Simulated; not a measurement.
# Rh3Th, r2SCAN: a self-consistent calculation at fixed positions

Program: an electronic-structure code (development build), plane waves with its own PAW datasets. The cell matches entry 1537939 of the Crystallography Open Database, at 0.986 times its volume per atom.

## Input

Lengths are in Å, energies in eV and positions fractional. Keys for the starting density, mixing and convergence are left out.

```yaml
crystal:
  lattice:
    - [4.11899009, 0.0, 0.0]
    - [0.0, 4.11899009, 0.0]
    - [0.0, 0.0, 4.11899009]
  atoms:
    - { symbol: Rh, position: [0.0, 0.5, 0.5] }
    - { symbol: Rh, position: [0.5, 0.0, 0.5] }
    - { symbol: Rh, position: [0.5, 0.5, 0.0] }
    - { symbol: Th, position: [0.0, 0.0, 0.0] }
kpoints:
  mp_grid: { grid: [5, 5, 5], shift: [0.0, 0.0, 0.0] }
magnetization:
  spin_polarized: false
scf:
  occupations: { method: methfessel_paxton, width: 0.0238 }
  lower_state_search: "off"
hamiltonian:
  pseudopotentials: { kind: paw }
  xc: r2scan
basis:
  ecutwfc: 500
```

## Result

- Free energy: -32493.2563 eV per cell, -8123.3141 eV per atom (its zero depends on the PAW datasets)
- Energy extrapolated to zero smearing: -32493.2561 eV per cell
- Valence electrons: 63
- k-points at the start of the run: 10
- Spin: not polarised

Electrons near each atom are the smooth valence density's integral over a sphere (radii in Å: Rh 1.40, Th 1.40). The spheres may overlap, only waves up to 11 Å⁻¹ are summed, and the values aren't ionic charges.

| Atom | Electrons |
|---|---|
| Rh 1 | 16.34 |
| Rh 2 | 16.34 |
| Rh 3 | 16.34 |
| Th 4 | 8.80 |

Long-wave Fourier components of the smooth valence density, as its integral over the cell times exp(-iG·r), in electrons:

| h k l | d, Å | Re | Im |
|---|---|---|---|
| 0 0 1 | 4.119 | -6.83 | 0.00 |
| 0 1 0 | 4.119 | -6.83 | 0.00 |
| 1 0 0 | 4.119 | -6.83 | 0.00 |
| 0 1 1 | 2.913 | -6.85 | 0.00 |
| 0 1 -1 | 2.913 | -6.85 | 0.00 |
| 1 0 1 | 2.913 | -6.85 | 0.00 |
| 1 0 -1 | 2.913 | -6.85 | 0.00 |
| 1 1 0 | 2.913 | -6.85 | 0.00 |
| 1 -1 0 | 2.913 | -6.85 | 0.00 |
| 1 1 1 | 2.378 | 27.4 | 0.00 |
| 1 1 -1 | 2.378 | 27.4 | 0.00 |
| 1 -1 1 | 2.378 | 27.4 | 0.00 |
| 1 -1 -1 | 2.378 | 27.4 | 0.00 |
| 0 0 2 | 2.059 | 22.0 | 0.00 |

This state isn't known to be the ground state.
